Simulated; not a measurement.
# O4ZnS, r2SCAN: a self-consistent calculation at fixed positions

Program: an electronic-structure code (development build), plane waves with its own PAW datasets. The system is an isolated atom, molecule or cluster in a periodic box.

## Input

Lengths are in Å, energies in eV and positions fractional. Keys for the starting density, mixing and convergence are left out.

```yaml
crystal:
  lattice:
    - [13.927728, 0.0, 0.0]
    - [0.0, 13.927728, 0.0]
    - [0.0, 0.0, 13.927728]
  atoms:
    - { symbol: O, position: [0.5, 0.37432775, 0.37432775] }
    - { symbol: O, position: [0.62567225, 0.5, 0.37432775] }
    - { symbol: O, position: [0.62567225, 0.37432775, 0.5] }
    - { symbol: O, position: [0.5, 0.5, 0.5] }
    - { symbol: Zn, position: [0.431927531, 0.568072469, 0.568072469] }
    - { symbol: S, position: [0.562836125, 0.437163875, 0.437163875] }
kpoints:
  mp_grid: { grid: [1, 1, 1], shift: [0.0, 0.0, 0.0] }
magnetization:
  spin_polarized: false
scf:
  occupations: { method: gaussian, width: 0.0525 }
  lower_state_search: "off"
hamiltonian:
  pseudopotentials: { kind: paw }
  xc: r2scan
basis:
  ecutwfc: 500
```

## Result

- Free energy: -6497.1987 eV per cell, -1082.8665 eV per atom (its zero depends on the PAW datasets)
- Energy extrapolated to zero smearing: -6497.1708 eV per cell
- Valence electrons: 42
- k-points at the start of the run: 1
- Spin: not polarised

Electrons near each atom are the smooth valence density's integral over a sphere (radii in Å: O 0.95, Zn 1.40, S 1.32). The spheres may overlap, only waves up to 11 Å⁻¹ are summed, and the values aren't ionic charges.

| Atom | Electrons |
|---|---|
| O 1 | 5.77 |
| O 2 | 5.77 |
| O 3 | 5.77 |
| O 4 | 6.07 |
| Zn 5 | 11.64 |
| S 6 | 9.38 |

Long-wave Fourier components of the smooth valence density, as its integral over the cell times exp(-iG·r), in electrons:

| h k l | d, Å | Re | Im |
|---|---|---|---|
| 0 0 1 | 13.928 | -36.0 | -6.14 |
| 0 1 0 | 13.928 | -36.0 | -6.14 |
| 1 0 0 | 13.928 | -36.0 | 6.14 |
| 0 1 1 | 9.848 | 25.3 | 9.94 |
| 0 1 -1 | 9.848 | 36.7 | 0.00 |
| 1 0 1 | 9.848 | 36.7 | 0.00 |
| 1 0 -1 | 9.848 | 25.3 | -9.94 |
| 1 1 0 | 9.848 | 36.7 | 0.00 |
| 1 -1 0 | 9.848 | 25.3 | -9.94 |
| 1 1 1 | 8.041 | -32.1 | -3.29 |
| 1 1 -1 | 8.041 | -32.1 | 3.29 |
| 1 -1 1 | 8.041 | -32.1 | 3.29 |
| 1 -1 -1 | 8.041 | -10.7 | 12.0 |
| 0 0 2 | 6.964 | 21.8 | 6.94 |

This state isn't known to be the ground state.
